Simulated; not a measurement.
# As2Al2O9Rb2, a composed functional: a self-consistent calculation at fixed positions

Program: an electronic-structure code (development build), plane waves with its own PAW datasets. The cell is disordered. It was generated, and needn't be a real material.

## Input

Lengths are in Å, energies in eV and positions fractional. Keys for the starting density, mixing and convergence are left out.

```yaml
crystal:
  lattice:
    - [6.131451, -0.390827, -0.316947]
    - [-0.321256, 7.102826, 0.336235]
    - [-0.455251, -1.205541, 6.763642]
  atoms:
    - { symbol: As, position: [0.384809, 0.214289, 0.999907] }
    - { symbol: As, position: [0.675722, 0.857006, 0.981621] }
    - { symbol: Al, position: [0.916909, 0.579587, 0.82144] }
    - { symbol: Al, position: [0.481667, 0.920288, 0.33029] }
    - { symbol: O, position: [0.817287, 0.185167, 0.996865] }
    - { symbol: O, position: [0.071764, 0.900246, 0.024044] }
    - { symbol: O, position: [0.275116, 0.481623, 0.784785] }
    - { symbol: O, position: [0.241857, 0.734229, 0.508344] }
    - { symbol: O, position: [0.358456, 0.484012, 0.509259] }
    - { symbol: O, position: [0.556921, 0.053801, 0.74399] }
    - { symbol: O, position: [0.32353, 0.848293, 0.794349] }
    - { symbol: O, position: [0.38168, 0.236391, 0.346514] }
    - { symbol: O, position: [0.306227, 0.639279, 0.055421] }
    - { symbol: Rb, position: [0.784617, 0.534765, 0.305183] }
    - { symbol: Rb, position: [0.006689, 0.092203, 0.580639] }
kpoints:
  mp_grid: { grid: [3, 3, 3], shift: [0.0, 0.0, 0.5] }
magnetization:
  spin_polarized: false
scf:
  occupations: { method: fermi_dirac }
  lower_state_search: "off"
hamiltonian:
  pseudopotentials: { kind: paw }
  xc: { exchange: pbe, correlation: pbe }
basis:
  ecutwfc: 420
```

## Result

- Free energy: -22401.1817 eV per cell, -1493.4121 eV per atom (its zero depends on the PAW datasets)
- Energy extrapolated to zero smearing: -22401.0506 eV per cell
- Valence electrons: 108
- k-points at the start of the run: 14
- Spin: not polarised

Electrons near each atom are the smooth valence density's integral over a sphere (radii in Å: As 1.40, Al 1.40, O 0.95, Rb 1.40). The spheres may overlap, only waves up to 11 Å⁻¹ are summed, and the values aren't ionic charges.

| Atom | Electrons |
|---|---|
| As 1 | 13.26 |
| As 2 | 13.52 |
| Al 3 | 1.54 |
| Al 4 | 1.52 |
| O 5 | 5.30 |
| O 6 | 5.30 |
| O 7 | 5.24 |
| O 8 | 5.27 |
| O 9 | 5.17 |
| O 10 | 5.30 |
| O 11 | 5.21 |
| O 12 | 5.34 |
| O 13 | 5.27 |
| Rb 14 | 7.45 |
| Rb 15 | 7.45 |

Long-wave Fourier components of the smooth valence density, as its integral over the cell times exp(-iG·r), in electrons:

| h k l | d, Å | Re | Im |
|---|---|---|---|
| 0 1 0 | 7.006 | 11.0 | 0.84 |
| 0 0 1 | 6.781 | 22.6 | 8.12 |
| 1 0 0 | 6.069 | -18.0 | -14.5 |
| 0 1 -1 | 5.250 | 17.8 | -8.24 |
| 1 -1 0 | 4.902 | 3.39 | 4.78 |
| 1 0 -1 | 4.822 | -16.5 | 9.97 |
| 0 1 1 | 4.566 | 12.3 | 11.2 |
| 1 1 0 | 4.326 | -2.86 | 15.1 |
| 1 0 1 | 4.273 | -2.34 | 5.98 |
| 1 -1 -1 | 3.974 | 15.2 | 9.46 |
| 1 -1 1 | 3.971 | -11.7 | -5.28 |
| 1 1 -1 | 3.969 | -9.34 | 6.24 |
| 0 2 0 | 3.503 | -5.61 | -2.79 |
| 1 1 1 | 3.392 | -16.2 | 10.3 |

This state isn't known to be the ground state.
